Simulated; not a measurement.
# ScNi, HSE06: a self-consistent calculation at fixed positions

Program: an electronic-structure code (development build), plane waves with its own PAW datasets. The cell is a known structure type with other elements put in, at an estimated volume. It was generated, and needn't be a real material.

## Input

Lengths are in Å, energies in eV and positions fractional. Keys for the starting density, mixing and convergence are left out.

```yaml
crystal:
  lattice:
    - [2.86254, 0.0, 0.0]
    - [0.0, 2.86254, 0.0]
    - [0.0, 0.0, 3.50821]
  atoms:
    - { symbol: Sc, position: [0.0, 0.0, 0.0] }
    - { symbol: Ni, position: [0.5, 0.5, 0.5], spin: 2.0 }
kpoints:
  mp_grid: { grid: [6, 6, 5], shift: [0, 0, 0] }
magnetization:
  spin_polarized: true
scf:
  occupations: { method: fermi_dirac, width: 0.0197 }
hamiltonian:
  pseudopotentials: { kind: paw }
  xc: hse06
basis:
  ecutwfc: 420
```

## Result

- Free energy: -7974.3798 eV per cell, -3987.1899 eV per atom (its zero depends on the PAW datasets)
- Energy extrapolated to zero smearing: -7974.3797 eV per cell
- Valence electrons: 29
- k-points at the start of the run: 30
- Spin: collinear
- Total spin moment of the cell: about 0.3 μB

Electrons near each atom are the smooth valence density's integral over a sphere (radii in Å: Sc 1.40, Ni 1.38). The spheres may overlap, only waves up to 11 Å⁻¹ are summed, and the values aren't ionic charges. The spin moments are the program's own, from other spheres that don't overlap.

| Atom | Electrons | Spin moment, μB |
|---|---|---|
| Sc 1 | 9.78 | -0.11 |
| Ni 2 | 17.80 | 0.58 |

Long-wave Fourier components of the smooth valence density, as the integral over the cell of the density times exp(-iG·r), in electrons:

| h k l | d, Å | Re | Im |
|---|---|---|---|
| 0 0 1 | 3.508 | -7.52 | 0.00 |
| 0 1 0 | 2.862 | -7.34 | 0.00 |
| 1 0 0 | 2.862 | -7.34 | 0.00 |
| 0 1 1 | 2.218 | 15.9 | 0.00 |
| 0 1 -1 | 2.218 | 15.9 | 0.00 |
| 1 0 1 | 2.218 | 15.9 | 0.00 |
| 1 0 -1 | 2.218 | 15.9 | 0.00 |
| 1 1 0 | 2.024 | 14.7 | 0.00 |
| 1 -1 0 | 2.024 | 14.7 | 0.00 |
| 0 0 2 | 1.754 | 12.5 | 0.00 |
| 1 1 1 | 1.753 | -5.90 | 0.00 |
| 1 1 -1 | 1.753 | -5.90 | 0.00 |
| 1 -1 1 | 1.753 | -5.90 | 0.00 |
| 1 -1 -1 | 1.753 | -5.90 | 0.00 |

This state isn't known to be the ground state.
